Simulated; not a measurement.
# CuO6TeMo2, LDA with spin-orbit coupling: a self-consistent calculation at fixed positions

Program: an electronic-structure code (development build), plane waves with its own PAW datasets. The cell is a known structure type with other elements put in, at an estimated volume. It was generated, and needn't be a real material.

## Input

Lengths are in Å, energies in eV and positions fractional. Keys for the starting density, mixing and convergence are left out.

```yaml
crystal:
  lattice:
    - [0.0, 4.976214, 0.0]
    - [4.976214, 0.0, 0.0]
    - [2.488107, 2.488107, -3.846612]
  atoms:
    - { symbol: Cu, position: [0.0, 0.0, 0.0] }
    - { symbol: O, position: [0.244, 0.263, 0.0] }
    - { symbol: O, position: [0.263, 0.756, 0.0] }
    - { symbol: O, position: [0.756, 0.737, 0.0] }
    - { symbol: O, position: [0.737, 0.244, 0.0] }
    - { symbol: Te, position: [0.5, 0.5, 0.0] }
    - { symbol: O, position: [0.281, 0.281, 0.438] }
    - { symbol: O, position: [0.719, 0.719, 0.562] }
    - { symbol: Mo, position: [0.75, 0.25, 0.5] }
    - { symbol: Mo, position: [0.25, 0.75, 0.5] }
kpoints:
  mp_grid: { grid: [4, 4, 5], shift: [0.0, 0.0, 0.5] }
magnetization:
  noncollinear: true
  spin_orbit: true
scf:
  occupations: { method: fermi_dirac, width: 0.1427 }
hamiltonian:
  pseudopotentials: { kind: paw_fr }
  xc: lda
basis:
  ecutwfc: 420
```

## Result

- Free energy: -26384.7392 eV per cell, -2638.4739 eV per atom (its zero depends on the PAW datasets)
- Energy extrapolated to zero smearing: -26384.3333 eV per cell
- Valence electrons: 99
- k-points at the start of the run: 42
- Spin: spinor wavefunctions, with every site's spin moment under 0.01 μB

Electrons near each atom are the smooth valence density's integral over a sphere (radii in Å: Cu 1.40, O 0.95, Te 1.40, Mo 1.40). The spheres may overlap, only waves up to 11 Å⁻¹ are summed, and the values aren't ionic charges.

| Atom | Electrons |
|---|---|
| Cu 1 | 20.70 |
| O 2 | 5.96 |
| O 3 | 5.96 |
| O 4 | 5.96 |
| O 5 | 5.96 |
| Te 6 | 18.53 |
| O 7 | 5.95 |
| O 8 | 5.95 |
| Mo 9 | 12.30 |
| Mo 10 | 12.30 |

Long-wave Fourier components of the smooth valence density, as its integral over the cell times exp(-iG·r), in electrons:

| h k l | d, Å | Re | Im |
|---|---|---|---|
| 0 1 0 | 4.178 | 2.30 | 0.00 |
| 0 1 1 | 4.178 | 2.30 | 0.00 |
| 1 0 0 | 4.178 | 2.30 | 0.00 |
| 1 0 1 | 4.178 | 2.30 | 0.00 |
| 0 0 1 | 3.847 | 18.8 | 0.00 |
| 1 1 1 | 3.519 | 17.7 | 0.00 |
| 1 -1 0 | 3.519 | 17.7 | 0.00 |
| 1 1 0 | 2.596 | 27.2 | 0.00 |
| 1 1 2 | 2.596 | 27.2 | 0.00 |
| 1 -1 1 | 2.596 | 27.2 | 0.00 |
| 1 -1 -1 | 2.596 | 27.2 | 0.00 |
| 0 2 1 | 2.488 | 25.7 | 0.00 |
| 2 0 1 | 2.488 | 25.7 | 0.00 |
| 0 1 2 | 2.280 | 9.02 | 0.00 |

A later search on this cell and these settings reached a lower state, so the state above isn't the ground state.
